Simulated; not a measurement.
# Cd4S4Se, PBEsol with spin-orbit coupling: a self-consistent calculation at fixed positions

Program: an electronic-structure code (development build), plane waves with its own PAW datasets. The cell is a crystal's, with a point defect. It was generated, and needn't be a real material.

## Input

Lengths are in Å, energies in eV and positions fractional. Keys for the starting density, mixing and convergence are left out.

```yaml
crystal:
  lattice:
    - [6.499946, 3.666066, 0.098526]
    - [-2.257964, 3.824229, -0.20469]
    - [0.247461, -0.242918, 6.865259]
  atoms:
    - { symbol: Cd, position: [0.169399, 0.476015, 0.007864] }
    - { symbol: Cd, position: [0.651604, 0.989795, 0.986156] }
    - { symbol: Cd, position: [0.345301, 0.023417, 0.516009] }
    - { symbol: Cd, position: [0.832143, 0.533819, 0.472497] }
    - { symbol: S, position: [0.166051, 0.486526, 0.37734] }
    - { symbol: S, position: [0.686045, 0.982253, 0.385858] }
    - { symbol: S, position: [0.335887, 0.994366, 0.876449] }
    - { symbol: S, position: [0.834574, 0.501176, 0.87569] }
    - { symbol: Se, position: [0.988718, 0.944092, 0.812164] }
kpoints:
  mp_grid: { grid: [3, 4, 3], shift: [0.5, 0.5, 0.5] }
magnetization:
  noncollinear: true
  spin_orbit: true
scf:
  occupations: { method: fermi_dirac, width: 0.0495 }
hamiltonian:
  pseudopotentials: { kind: paw_fr }
  xc: pbesol
total_charge: 1
basis:
  ecutwfc: 420
```

## Result

- Free energy: -41720.1099 eV per cell, -4635.5678 eV per atom (its zero depends on the PAW datasets)
- Energy extrapolated to zero smearing: -41720.0931 eV per cell
- Valence electrons: 119
- k-points at the start of the run: 18
- Spin: spinor wavefunctions, with every site's spin moment under 0.01 μB

Electrons near each atom are the smooth valence density's integral over a sphere (radii in Å: Cd 1.40, S 1.32, Se 1.40). The spheres may overlap, only waves up to 11 Å⁻¹ are summed, and the values aren't ionic charges.

| Atom | Electrons |
|---|---|
| Cd 1 | 18.63 |
| Cd 2 | 18.63 |
| Cd 3 | 18.57 |
| Cd 4 | 18.67 |
| S 5 | 5.17 |
| S 6 | 5.19 |
| S 7 | 5.26 |
| S 8 | 5.23 |
| Se 9 | 14.90 |

Long-wave Fourier components of the smooth valence density, as its integral over the cell times exp(-iG·r), in electrons:

| h k l | d, Å | Re | Im |
|---|---|---|---|
| 1 0 0 | 7.459 | 12.3 | 1.04 |
| 0 0 1 | 6.841 | 5.39 | 13.0 |
| 1 0 1 | 5.107 | 5.63 | 6.78 |
| 1 0 -1 | 4.979 | 3.40 | -10.0 |
| 0 1 0 | 4.425 | 12.7 | 4.44 |
| 0 1 -1 | 3.886 | 7.55 | -17.8 |
| 1 -1 0 | 3.836 | -19.2 | -3.77 |
| 1 1 0 | 3.776 | -35.6 | 6.25 |
| 2 0 0 | 3.730 | -21.7 | 2.24 |
| 0 1 1 | 3.566 | 0.70 | 15.8 |
| 1 -1 1 | 3.490 | 11.1 | 52.8 |
| 0 0 2 | 3.421 | 49.0 | 23.8 |
| 1 1 -1 | 3.405 | 3.81 | 27.6 |
| 2 0 1 | 3.310 | -2.08 | -31.2 |

This state isn't known to be the ground state.
